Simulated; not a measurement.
# Li2N2O6, PBE: a self-consistent calculation at fixed positions

Program: an electronic-structure code (development build), plane waves with its own PAW datasets. The cell is a known structure type with other elements put in, at an estimated volume, with no exact symmetry. It was generated, and needn't be a real material.

## Input

Lengths are in Å, energies in eV and positions fractional. Keys for the starting density, mixing and convergence are left out.

```yaml
crystal:
  lattice:
    - [1.9157792, -4.38541576, -0.00221865]
    - [0.01768381, 2.63423276, -4.02421091]
    - [5.82521499, 0.02068161, -0.01242306]
  atoms:
    - { symbol: Li, position: [0.041797, 0.049651, 0.986722] }
    - { symbol: Li, position: [0.006505, 0.533159, 0.485635] }
    - { symbol: "N", position: [0.51713, 0.806795, 0.736232] }
    - { symbol: "N", position: [0.561611, 0.319071, 0.239459] }
    - { symbol: O, position: [0.993572, 0.782659, 0.728722] }
    - { symbol: O, position: [0.474694, 0.182872, 0.746642] }
    - { symbol: O, position: [0.977891, 0.276979, 0.774169] }
    - { symbol: O, position: [0.053219, 0.223277, 0.245051] }
    - { symbol: O, position: [0.496595, 0.759682, 0.243387] }
    - { symbol: O, position: [0.98946, 0.74925, 0.282628] }
kpoints:
  mp_grid: { grid: [5, 5, 4], shift: [0.5, 0.5, 0.0] }
magnetization:
  spin_polarized: false
scf:
  occupations: { method: fermi_dirac, width: 0.0182 }
hamiltonian:
  pseudopotentials: { kind: paw }
  xc: pbe
basis:
  ecutwfc: 420
```

## Result

- Free energy: -4550.9319 eV per cell, -455.0932 eV per atom (its zero depends on the PAW datasets)
- Energy extrapolated to zero smearing: -4550.9259 eV per cell
- Valence electrons: 52
- k-points at the start of the run: 51
- Spin: not polarised

Electrons near each atom are the smooth valence density's integral over a sphere (radii in Å: Li 1.40, N 1.02, O 0.95). The spheres may overlap, only waves up to 11 Å⁻¹ are summed, and the values aren't ionic charges.

| Atom | Electrons |
|---|---|
| Li 1 | 5.08 |
| Li 2 | 5.14 |
| N 3 | 3.96 |
| N 4 | 3.93 |
| O 5 | 5.21 |
| O 6 | 5.25 |
| O 7 | 5.22 |
| O 8 | 5.23 |
| O 9 | 5.21 |
| O 10 | 5.25 |

Long-wave Fourier components of the smooth valence density, as its integral over the cell times exp(-iG·r), in electrons:

| h k l | d, Å | Re | Im |
|---|---|---|---|
| 0 0 1 | 5.164 | -0.79 | -0.03 |
| 1 -1 0 | 4.025 | -0.02 | -0.87 |
| 0 1 0 | 4.023 | 2.99 | 0.38 |
| 1 0 1 | 3.990 | -1.34 | -0.35 |
| 1 0 0 | 3.674 | 6.72 | -0.18 |
| 0 1 1 | 3.668 | 6.32 | 0.36 |
| 1 -1 1 | 3.642 | 5.89 | -1.74 |
| 1 -1 -1 | 2.851 | 1.51 | 6.00 |
| 0 1 -1 | 2.837 | 0.64 | -6.65 |
| 1 0 2 | 2.811 | 1.66 | 2.70 |
| 0 0 2 | 2.582 | -23.4 | 0.76 |
| 1 0 -1 | 2.497 | -0.23 | -0.40 |
| 0 1 2 | 2.485 | -1.66 | -0.84 |
| 1 -1 2 | 2.469 | -0.04 | -0.43 |

This state isn't known to be the ground state.
